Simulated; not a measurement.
# CrF6K2Na, PBE: a self-consistent calculation at fixed positions

Program: an electronic-structure code (development build), plane waves with its own PAW datasets. The cell is disordered. It was generated, and needn't be a real material.

## Input

Lengths are in Å, energies in eV and positions fractional. Keys for the starting density, mixing and convergence are left out.

```yaml
crystal:
  lattice:
    - [5.201387, 0.292411, 0.375149]
    - [0.184917, 5.634423, -0.186531]
    - [-0.425616, -0.608297, 5.219672]
  atoms:
    - { symbol: Cr, position: [0.573339, 0.130757, 0.063408] }
    - { symbol: F, position: [0.709293, 0.39326, 0.361596] }
    - { symbol: F, position: [0.048656, 0.835116, 0.906139] }
    - { symbol: F, position: [0.760056, 0.777352, 0.067589] }
    - { symbol: F, position: [0.672445, 0.943732, 0.682104] }
    - { symbol: F, position: [0.710286, 0.172763, 0.533442] }
    - { symbol: F, position: [0.856012, 0.350482, 0.888502] }
    - { symbol: K, position: [0.20489, 0.10074, 0.603574] }
    - { symbol: K, position: [0.157874, 0.547728, 0.226763] }
    - { symbol: Na, position: [0.513983, 0.583604, 0.739857] }
kpoints:
  mp_grid: { grid: [4, 3, 4], shift: [0.0, 0.0, 0.5] }
magnetization:
  spin_polarized: false
scf:
  occupations: { method: fermi_dirac }
  lower_state_search: "off"
hamiltonian:
  pseudopotentials: { kind: paw }
  xc: pbe
basis:
  ecutwfc: 420
```

## Result

- Free energy: -12782.5626 eV per cell, -1278.2563 eV per atom (its zero depends on the PAW datasets)
- Energy extrapolated to zero smearing: -12782.3222 eV per cell
- Valence electrons: 83
- k-points at the start of the run: 24
- Spin: not polarised

Electrons near each atom are the smooth valence density's integral over a sphere (radii in Å: Cr 1.40, F 0.96, K 1.40, Na 1.40). The spheres may overlap, only waves up to 11 Å⁻¹ are summed, and the values aren't ionic charges.

| Atom | Electrons |
|---|---|
| Cr 1 | 12.86 |
| F 2 | 6.68 |
| F 3 | 6.65 |
| F 4 | 6.65 |
| F 5 | 6.67 |
| F 6 | 6.68 |
| F 7 | 6.67 |
| K 8 | 7.91 |
| K 9 | 7.89 |
| Na 10 | 8.34 |

Long-wave Fourier components of the smooth valence density, as its integral over the cell times exp(-iG·r), in electrons:

| h k l | d, Å | Re | Im |
|---|---|---|---|
| 0 1 0 | 5.556 | 4.98 | -7.67 |
| 0 0 1 | 5.212 | 9.28 | 8.06 |
| 1 0 0 | 5.204 | -8.00 | 21.3 |
| 0 1 -1 | 4.122 | 4.69 | 0.32 |
| 1 1 0 | 3.970 | 4.08 | 10.1 |
| 1 0 -1 | 3.688 | 4.01 | 5.88 |
| 1 0 1 | 3.677 | 1.21 | 2.11 |
| 1 -1 0 | 3.647 | -10.6 | -3.81 |
| 0 1 1 | 3.545 | -2.53 | 15.9 |
| 1 1 -1 | 3.339 | -18.5 | 4.54 |
| 1 -1 1 | 3.133 | -8.55 | 6.29 |
| 1 1 1 | 3.004 | 3.52 | 16.3 |
| 1 -1 -1 | 2.861 | 1.32 | -14.2 |
| 0 2 0 | 2.778 | 0.89 | -6.05 |

This state isn't known to be the ground state.
